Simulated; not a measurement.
# Lu6AsFe, a composed functional: a self-consistent calculation at fixed positions

Program: an electronic-structure code (development build), plane waves with its own PAW datasets. The cell is a crystal's, with a point defect. It was generated, and needn't be a real material.

## Input

Lengths are in Å, energies in eV and positions fractional. Keys for the starting density, mixing and convergence are left out.

```yaml
crystal:
  lattice:
    - [7.791847, 0.04841, 0.014264]
    - [-3.853999, 6.607197, 0.021505]
    - [0.007348, 0.017033, 4.007934]
  atoms:
    - { symbol: Lu, position: [0.600363, 0.021998, 0.534377] }
    - { symbol: Lu, position: [0.413886, 0.3976, 0.455618] }
    - { symbol: Lu, position: [0.015497, 0.664997, 0.509757] }
    - { symbol: As, position: [0.334038, 0.684714, 0.034377] }
    - { symbol: Lu, position: [0.281399, 0.02175, 0.038018] }
    - { symbol: Lu, position: [0.742629, 0.731139, 0.009614] }
    - { symbol: Lu, position: [0.977838, 0.228808, 0.048444] }
    - { symbol: Fe, position: [0.004625, 0.980438, 0.509741] }
kpoints:
  mp_grid: { grid: [3, 3, 5], shift: [0.5, 0.0, 0.5] }
magnetization:
  spin_polarized: false
scf:
  occupations: { method: fermi_dirac, width: 0.0277 }
  lower_state_search: "off"
hamiltonian:
  pseudopotentials: { kind: paw }
  xc: { exchange: { slater: 0.16, rpw86: 0.84 }, correlation: vwn5 }
basis:
  ecutwfc: 420
```

## Result

- Free energy: -98359.3880 eV per cell, -12294.9235 eV per atom (its zero depends on the PAW datasets)
- Energy extrapolated to zero smearing: -98359.3730 eV per cell
- Valence electrons: 181
- k-points at the start of the run: 23
- Spin: not polarised

Electrons near each atom are the smooth valence density's integral over a sphere (radii in Å: Lu 1.40, As 1.40, Fe 1.40). The spheres may overlap, only waves up to 11 Å⁻¹ are summed, and the values aren't ionic charges.

| Atom | Electrons |
|---|---|
| Lu 1 | 22.87 |
| Lu 2 | 22.87 |
| Lu 3 | 23.04 |
| As 4 | 14.20 |
| Lu 5 | 23.07 |
| Lu 6 | 23.00 |
| Lu 7 | 22.92 |
| Fe 8 | 15.85 |

Long-wave Fourier components of the smooth valence density, as its integral over the cell times exp(-iG·r), in electrons:

| h k l | d, Å | Re | Im |
|---|---|---|---|
| 1 0 0 | 6.755 | 9.84 | -9.22 |
| 1 -1 0 | 6.681 | 17.0 | -2.83 |
| 0 1 0 | 6.631 | 25.0 | 14.2 |
| 0 0 1 | 4.008 | -1.76 | -13.6 |
| 2 -1 0 | 3.896 | -18.9 | 2.25 |
| 1 1 0 | 3.866 | -10.6 | 8.75 |
| 1 -2 0 | 3.824 | -37.6 | 0.79 |
| 1 0 1 | 3.458 | -2.70 | -5.71 |
| 0 1 1 | 3.443 | 0.67 | 8.06 |
| 1 -1 -1 | 3.439 | 6.07 | 25.0 |
| 1 0 -1 | 3.436 | 15.8 | -5.01 |
| 1 -1 1 | 3.435 | 9.33 | 9.23 |
| 0 1 -1 | 3.417 | 13.4 | -0.19 |
| 2 0 0 | 3.377 | 21.3 | 14.4 |

This state isn't known to be the ground state.
